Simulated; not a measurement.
# Ca4Ag2Bi4, PBE: a self-consistent calculation at fixed positions

Program: an electronic-structure code (development build), plane waves with its own PAW datasets. The cell is a known structure type with other elements put in, then strained and with its atoms displaced. It was generated, and needn't be a real material.

## Input

Lengths are in Å, energies in eV and positions fractional. Keys for the starting density, mixing and convergence are left out.

```yaml
crystal:
  lattice:
    - [4.43408, 0.002895, 0.013812]
    - [2.211493, -8.584137, 0.030294]
    - [-0.023194, 0.020497, -7.439239]
  atoms:
    - { symbol: Ca, position: [0.335888, 0.389864, 0.426926] }
    - { symbol: Ca, position: [0.674049, 0.633006, 0.916014] }
    - { symbol: Ca, position: [0.486185, 0.069514, 0.763579] }
    - { symbol: Ca, position: [0.537401, 0.940558, 0.273631] }
    - { symbol: Ag, position: [0.129368, 0.800124, 0.619763] }
    - { symbol: Ag, position: [0.901443, 0.215448, 0.114324] }
    - { symbol: Bi, position: [0.071327, 0.884332, 0.979051] }
    - { symbol: Bi, position: [0.96292, 0.097178, 0.459059] }
    - { symbol: Bi, position: [0.289622, 0.368026, 0.024516] }
    - { symbol: Bi, position: [0.705072, 0.637449, 0.522758] }
kpoints:
  mp_grid: { grid: [4, 2, 3], shift: [0.0, 0.5, 0.5] }
magnetization:
  spin_polarized: false
scf:
  occupations: { method: fermi_dirac }
  lower_state_search: "off"
hamiltonian:
  pseudopotentials: { kind: paw }
  xc: pbe
basis:
  ecutwfc: 420
```

## Result

- Free energy: -72038.9428 eV per cell, -7203.8943 eV per atom (its zero depends on the PAW datasets)
- Energy extrapolated to zero smearing: -72038.8635 eV per cell
- Valence electrons: 138
- k-points at the start of the run: 12
- Spin: not polarised

Electrons near each atom are the smooth valence density's integral over a sphere (radii in Å: Ca 1.40, Ag 1.40, Bi 1.40). The spheres may overlap, only waves up to 11 Å⁻¹ are summed, and the values aren't ionic charges.

| Atom | Electrons |
|---|---|
| Ca 1 | 8.44 |
| Ca 2 | 8.48 |
| Ca 3 | 8.47 |
| Ca 4 | 8.56 |
| Ag 5 | 18.21 |
| Ag 6 | 18.21 |
| Bi 7 | 13.07 |
| Bi 8 | 13.11 |
| Bi 9 | 13.06 |
| Bi 10 | 13.06 |

Long-wave Fourier components of the smooth valence density, as its integral over the cell times exp(-iG·r), in electrons:

| h k l | d, Å | Re | Im |
|---|---|---|---|
| 0 1 0 | 8.585 | 16.4 | 1.54 |
| 0 0 1 | 7.439 | -0.13 | -0.76 |
| 0 1 -1 | 5.638 | 24.6 | -18.0 |
| 0 1 1 | 5.607 | -27.7 | -18.3 |
| 1 0 0 | 4.295 | 16.6 | -3.24 |
| 0 2 0 | 4.293 | -13.6 | 2.53 |
| 1 1 0 | 4.292 | 16.5 | -2.92 |
| 1 1 -1 | 3.729 | 4.98 | -0.68 |
| 0 2 -1 | 3.727 | -9.87 | 15.9 |
| 1 0 -1 | 3.727 | -5.34 | 1.14 |
| 0 0 2 | 3.720 | 33.6 | -13.0 |
| 1 0 1 | 3.712 | 9.83 | -3.68 |
| 0 2 1 | 3.709 | 0.23 | 12.6 |
| 1 1 1 | 3.706 | -8.08 | 0.14 |

This state isn't known to be the ground state.
